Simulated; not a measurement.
# Ag2O2S2La2, PBE: a self-consistent calculation at fixed positions

Program: an electronic-structure code (development build), plane waves with its own PAW datasets. The cell is strained, with displaced atoms. It was generated, and needn't be a real material.

## Input

Lengths are in Å, energies in eV and positions fractional. Keys for the starting density, mixing and convergence are left out.

```yaml
crystal:
  lattice:
    - [3.933942, -0.059055, -0.045345]
    - [-0.059055, 4.047775, -0.017103]
    - [-0.101203, -0.038171, 8.935868]
  atoms:
    - { symbol: Ag, position: [0.754887, 0.232101, 0.516284] }
    - { symbol: Ag, position: [0.248375, 0.717013, 0.47812] }
    - { symbol: O, position: [0.750906, 0.280308, 0.02183] }
    - { symbol: O, position: [0.279064, 0.755426, 0.020705] }
    - { symbol: S, position: [0.211028, 0.260344, 0.683422] }
    - { symbol: S, position: [0.754387, 0.791637, 0.307569] }
    - { symbol: La, position: [0.243637, 0.306211, 0.132901] }
    - { symbol: La, position: [0.778581, 0.768195, 0.842863] }
kpoints:
  mp_grid: { grid: [5, 5, 2], shift: [0.5, 0.0, 0.5] }
magnetization:
  spin_polarized: false
scf:
  occupations: { method: fermi_dirac }
  lower_state_search: "off"
hamiltonian:
  pseudopotentials: { kind: paw }
  xc: pbe
basis:
  ecutwfc: 420
```

## Result

- Free energy: -30629.6412 eV per cell, -3828.7051 eV per atom (its zero depends on the PAW datasets)
- Energy extrapolated to zero smearing: -30629.6411 eV per cell
- Valence electrons: 84
- k-points at the start of the run: 25
- Spin: not polarised

Electrons near each atom are the smooth valence density's integral over a sphere (radii in Å: Ag 1.40, O 0.95, S 1.32, La 1.40). The spheres may overlap, only waves up to 11 Å⁻¹ are summed, and the values aren't ionic charges.

| Atom | Electrons |
|---|---|
| Ag 1 | 18.25 |
| Ag 2 | 18.19 |
| O 3 | 5.73 |
| O 4 | 5.73 |
| S 5 | 5.48 |
| S 6 | 5.38 |
| La 7 | 8.59 |
| La 8 | 8.16 |

Long-wave Fourier components of the smooth valence density, as its integral over the cell times exp(-iG·r), in electrons:

| h k l | d, Å | Re | Im |
|---|---|---|---|
| 0 0 1 | 8.934 | -16.6 | -1.53 |
| 0 0 2 | 4.467 | 31.4 | -2.73 |
| 0 1 0 | 4.046 | -2.90 | -0.02 |
| 1 0 0 | 3.932 | 2.01 | 0.01 |
| 0 1 -1 | 3.698 | -2.12 | -1.49 |
| 0 1 1 | 3.674 | 0.86 | 1.58 |
| 1 0 -1 | 3.630 | 4.18 | -2.06 |
| 1 0 1 | 3.569 | -6.43 | 0.87 |
| 0 1 -2 | 3.012 | 15.0 | -3.17 |
| 1 0 -2 | 2.986 | 4.13 | -1.34 |
| 0 1 2 | 2.986 | -19.2 | 0.00 |
| 0 0 3 | 2.978 | -17.5 | -6.04 |
| 1 0 2 | 2.918 | -5.87 | -0.81 |
| 1 -1 0 | 2.863 | -20.9 | 6.50 |

This state isn't known to be the ground state.
